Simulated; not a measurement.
# Ge3Ag3Gd3, r2SCAN: a self-consistent calculation at fixed positions

Program: an electronic-structure code (development build), plane waves with its own PAW datasets. The cell is a known structure type with other elements put in, at an estimated volume. It was generated, and needn't be a real material.

## Input

Lengths are in Å, energies in eV and positions fractional. Keys for the starting density, mixing and convergence are left out.

```yaml
crystal:
  lattice:
    - [3.57963627, 6.20011243, 0.0]
    - [-3.57963627, 6.20011243, 0.0]
    - [0.0, 0.0, 4.22769507]
  atoms:
    - { symbol: Ge, position: [0.0, 0.0, 0.0] }
    - { symbol: Ag, position: [0.24925, 0.75075, 0.5] }
    - { symbol: Ag, position: [0.75075, 0.0, 0.5] }
    - { symbol: Ag, position: [0.0, 0.24925, 0.5] }
    - { symbol: Gd, position: [0.58268, 0.41732, 0.0] }
    - { symbol: Gd, position: [0.41732, 0.0, 0.0] }
    - { symbol: Gd, position: [0.0, 0.58268, 0.0] }
    - { symbol: Ge, position: [0.3333, 0.3334, 0.5] }
    - { symbol: Ge, position: [0.6667, 0.6666, 0.5] }
kpoints:
  mp_grid: { grid: [3, 3, 4], shift: [0.0, 0.0, 0.0] }
magnetization:
  spin_polarized: true
scf:
  occupations: { method: tetrahedron }
hamiltonian:
  pseudopotentials: { kind: paw }
  xc: r2scan
basis:
  ecutwfc: 500
```

## Result

- Free energy: -63765.2495 eV per cell, -7085.0277 eV per atom (its zero depends on the PAW datasets)
- Valence electrons: 153
- k-points at the start of the run: 19 (the crystal's symmetry wasn't imposed)
- Spin: collinear
- Total spin moment of the cell: about 7.0 μB

Electrons near each atom are the smooth valence density's integral over a sphere (radii in Å: Ge 1.40, Ag 1.40, Gd 1.40). The spheres may overlap, only waves up to 11 Å⁻¹ are summed, and the values aren't ionic charges. The spin moments are the program's own, from other spheres that don't overlap.

| Atom | Electrons | Spin moment, μB |
|---|---|---|
| Ge 1 | 13.05 | -0.03 |
| Ag 2 | 18.14 | -0.01 |
| Ag 3 | 18.14 | -0.01 |
| Ag 4 | 18.14 | -0.01 |
| Gd 5 | 15.70 | -7.11 |
| Gd 6 | 15.70 | 7.09 |
| Gd 7 | 15.70 | 7.09 |
| Ge 8 | 13.17 | -0.03 |
| Ge 9 | 13.17 | -0.03 |

Long-wave Fourier components of the smooth valence density, as its integral over the cell times exp(-iG·r), in electrons:

| h k l | d, Å | Re | Im |
|---|---|---|---|
| 1 1 0 | 6.200 | 5.92 | 0.00 |
| 0 1 0 | 6.200 | 5.91 | 0.00 |
| 1 0 0 | 6.200 | 5.92 | 0.00 |
| 0 0 1 | 4.228 | -17.9 | 0.00 |
| 1 2 0 | 3.580 | 3.53 | 6.12 |
| 2 1 0 | 3.580 | 3.53 | -6.12 |
| 1 -1 0 | 3.580 | 3.54 | 6.13 |
| 1 1 1 | 3.493 | -1.54 | 0.00 |
| 1 1 -1 | 3.493 | -1.54 | 0.00 |
| 0 1 1 | 3.493 | -1.52 | 0.00 |
| 0 1 -1 | 3.493 | -1.52 | 0.00 |
| 1 0 1 | 3.493 | -1.53 | 0.00 |
| 1 0 -1 | 3.493 | -1.53 | 0.00 |
| 2 2 0 | 3.100 | 8.38 | 0.00 |

This state isn't known to be the ground state.
